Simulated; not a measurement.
# PbSi3La, r2SCAN0: a self-consistent calculation at fixed positions

Program: an electronic-structure code (development build), plane waves with its own PAW datasets. The cell is a known structure type with other elements put in, then strained and with its atoms displaced. It was generated, and needn't be a real material.

## Input

Lengths are in Å, energies in eV and positions fractional. Keys for the starting density, mixing and convergence are left out.

```yaml
crystal:
  lattice:
    - [0.039566, 4.528291, -0.010622]
    - [4.556843, 0.039566, -0.004827]
    - [2.30375, 2.296131, -5.227725]
  atoms:
    - { symbol: Pb, position: [0.001217, 0.994668, 0.990416] }
    - { symbol: Si, position: [0.759499, 0.750075, 0.467565] }
    - { symbol: Si, position: [0.610199, 0.139958, 0.77865] }
    - { symbol: Si, position: [0.125962, 0.612064, 0.787155] }
    - { symbol: La, position: [0.346889, 0.361493, 0.290944] }
kpoints:
  mp_grid: { grid: [3, 3, 2], shift: [0, 0, 0] }
magnetization:
  spin_polarized: false
scf:
  occupations: { method: gaussian, width: 0.0775 }
hamiltonian:
  pseudopotentials: { kind: paw }
  xc: r2scan0
basis:
  ecutwfc: 500
```

## Result

The hybrid ran on the mesh above. Its free energy and density were then corrected to a 4×4×4 mesh, by adding the change that an r2SCAN run showed between the two meshes.

- Free energy: -20096.9870 eV per cell, -4019.3974 eV per atom (its zero depends on the PAW datasets)
- Valence electrons: 37
- k-points at the start of the run: 10
- Spin: not polarised

Electrons near each atom are the smooth valence density's integral over a sphere (radii in Å: Pb 1.40, Si 1.40, La 1.40). The spheres may overlap, only waves up to 11 Å⁻¹ are summed, and the values aren't ionic charges.

| Atom | Electrons |
|---|---|
| Pb 1 | 12.57 |
| Si 2 | 3.28 |
| Si 3 | 3.31 |
| Si 4 | 3.32 |
| La 5 | 8.13 |

Long-wave Fourier components of the smooth valence density, as its integral over the cell times exp(-iG·r), in electrons:

| h k l | d, Å | Re | Im |
|---|---|---|---|
| 0 0 1 | 5.220 | 7.61 | -1.91 |
| 0 1 1 | 4.179 | 6.80 | 3.67 |
| 0 1 0 | 4.173 | 5.61 | -2.51 |
| 1 0 1 | 4.161 | 6.33 | 2.82 |
| 1 0 0 | 4.147 | 6.33 | -3.14 |
| 1 1 1 | 3.240 | 11.2 | 1.36 |
| 1 -1 0 | 3.184 | 11.0 | -0.13 |
| 0 1 2 | 2.768 | 9.63 | 2.90 |
| 1 0 2 | 2.765 | 9.69 | 2.98 |
| 0 1 -1 | 2.763 | 9.53 | -2.31 |
| 1 1 2 | 2.759 | 4.65 | -3.91 |
| 1 0 -1 | 2.753 | 9.67 | -2.33 |
| 1 1 0 | 2.747 | 5.16 | 4.99 |
| 1 -1 1 | 2.720 | 5.26 | -4.62 |

This state isn't known to be the ground state.
